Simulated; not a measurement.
# C2NH6, PBE: a self-consistent calculation at fixed positions

Program: an electronic-structure code (development build), plane waves with its own PAW datasets. The system is an isolated atom, molecule or cluster in a periodic box.

## Input

Lengths are in Å, energies in eV and positions fractional. Keys for the starting density, mixing and convergence are left out.

```yaml
crystal:
  lattice:
    - [10.645432, 0.0, 0.0]
    - [0.0, 10.160072, 0.0]
    - [0.0, 0.0, 10.313082]
  atoms:
    - { symbol: C, position: [0.561858866, 0.506604388, 0.586689218], spin: 1.0 }
    - { symbol: C, position: [0.557522823, 0.486494626, 0.431551373] }
    - { symbol: "N", position: [0.435776805, 0.531774074, 0.382808512] }
    - { symbol: H, position: [0.474314955, 0.479001163, 0.61049196] }
    - { symbol: H, position: [0.622493839, 0.435514186, 0.617191488] }
    - { symbol: H, position: [0.624895365, 0.539722326, 0.388101189] }
    - { symbol: H, position: [0.56434295, 0.378523648, 0.407735192] }
    - { symbol: H, position: [0.430405759, 0.621476352, 0.414259076] }
    - { symbol: H, position: [0.375104635, 0.47844761, 0.436082423] }
kpoints:
  mp_grid: { grid: [1, 1, 1], shift: [0.0, 0.0, 0.0] }
magnetization:
  spin_polarized: true
scf:
  occupations: { method: fermi_dirac }
hamiltonian:
  pseudopotentials: { kind: paw }
  xc: pbe
basis:
  ecutwfc: 420
```

## Result

- Free energy: -979.1298 eV per cell, -108.7922 eV per atom (its zero depends on the PAW datasets)
- Energy extrapolated to zero smearing: -979.1298 eV per cell
- Valence electrons: 19
- k-points at the start of the run: 1
- Spin: collinear
- Total spin moment of the cell: about 1.0 μB

Electrons near each atom are the smooth valence density's integral over a sphere (radii in Å: C 1.06, N 1.02, H 0.66). The spheres may overlap, only waves up to 11 Å⁻¹ are summed, and the values aren't ionic charges. The spin moments are the program's own, from other spheres that don't overlap.

| Atom | Electrons | Spin moment, μB |
|---|---|---|
| C 1 | 4.30 | 0.14 |
| C 2 | 4.69 | 0.00 |
| N 3 | 5.53 | 0.00 |
| H 4 | 0.99 | 0.01 |
| H 5 | 0.97 | 0.00 |
| H 6 | 1.00 | 0.01 |
| H 7 | 0.83 | 0.02 |
| H 8 | 1.07 | 0.00 |
| H 9 | 1.00 | 0.00 |

Long-wave Fourier components of the smooth valence density, as its integral over the cell times exp(-iG·r), in electrons:

| h k l | d, Å | Re | Im |
|---|---|---|---|
| 1 0 0 | 10.645 | -16.4 | 1.38 |
| 0 0 1 | 10.313 | -14.9 | -3.67 |
| 0 1 0 | 10.160 | -17.5 | 0.45 |
| 1 0 1 | 7.407 | 11.1 | 1.86 |
| 1 0 -1 | 7.407 | 14.5 | -4.45 |
| 1 1 0 | 7.350 | 16.0 | -1.68 |
| 1 -1 0 | 7.350 | 14.2 | -0.84 |
| 0 1 1 | 7.238 | 14.5 | 3.02 |
| 0 1 -1 | 7.238 | 12.9 | -3.54 |
| 1 1 1 | 5.985 | -11.6 | -1.69 |
| 1 1 -1 | 5.985 | -13.4 | 4.56 |
| 1 -1 1 | 5.985 | -8.90 | -1.54 |
| 1 -1 -1 | 5.985 | -13.3 | 3.44 |
| 2 0 0 | 5.323 | 10.0 | -1.94 |

This state isn't known to be the ground state.
